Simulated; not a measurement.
# C2PH, r2SCAN: a self-consistent calculation at fixed positions

Program: an electronic-structure code (development build), plane waves with its own PAW datasets. The system is an isolated atom, molecule or cluster in a periodic box.

## Input

Lengths are in Å, energies in eV and positions fractional. Keys for the starting density, mixing and convergence are left out.

```yaml
crystal:
  lattice:
    - [13.336184, 0.0, 0.0]
    - [0.0, 10.578721, 0.0]
    - [0.0, 0.0, 10.036176]
  atoms:
    - { symbol: C, position: [0.589271728, 0.460016148, 0.525828332], spin: 2.0 }
    - { symbol: C, position: [0.476712181, 0.490549123, 0.520368792], spin: 0.0 }
    - { symbol: P, position: [0.371590859, 0.522748687, 0.527340553], spin: 0.0 }
    - { symbol: H, position: [0.628409141, 0.539983852, 0.472659447], spin: 0.0 }
kpoints:
  mp_grid: { grid: [1, 1, 1], shift: [0.0, 0.0, 0.0] }
magnetization:
  spin_polarized: true
scf:
  occupations: { method: methfessel_paxton, width: 0.0221 }
hamiltonian:
  pseudopotentials: { kind: paw }
  xc: r2scan
basis:
  ecutwfc: 500
```

## Result

- Free energy: -1271.7194 eV per cell, -317.9298 eV per atom (its zero depends on the PAW datasets)
- Energy extrapolated to zero smearing: -1271.7194 eV per cell
- Valence electrons: 14
- k-points at the start of the run: 1
- Spin: collinear, with every site's spin moment under 0.01 μB

Electrons near each atom are the smooth valence density's integral over a sphere (radii in Å: C 1.06, P 1.39, H 0.66). The spheres may overlap, only waves up to 11 Å⁻¹ are summed, and the values aren't ionic charges.

| Atom | Electrons |
|---|---|
| C 1 | 3.71 |
| C 2 | 4.29 |
| P 3 | 5.20 |
| H 4 | 0.82 |

Long-wave Fourier components of the smooth valence density, as its integral over the cell times exp(-iG·r), in electrons:

| h k l | d, Å | Re | Im |
|---|---|---|---|
| 1 0 0 | 13.336 | -11.1 | -1.19 |
| 0 1 0 | 10.579 | -12.9 | -0.39 |
| 0 0 1 | 10.036 | -12.9 | 1.77 |
| 1 1 0 | 8.288 | 11.1 | 1.54 |
| 1 -1 0 | 8.288 | 9.51 | 0.60 |
| 1 0 1 | 8.019 | 10.6 | -0.41 |
| 1 0 -1 | 8.019 | 9.94 | 2.39 |
| 0 1 1 | 7.281 | 12.1 | -1.25 |
| 0 1 -1 | 7.281 | 11.8 | 1.99 |
| 2 0 0 | 6.668 | 4.83 | 0.97 |
| 1 1 1 | 6.391 | -10.7 | 0.13 |
| 1 1 -1 | 6.391 | -9.80 | -2.80 |
| 1 -1 1 | 6.391 | -9.01 | 0.67 |
| 1 -1 -1 | 6.391 | -8.64 | -1.57 |

This state isn't known to be the ground state.
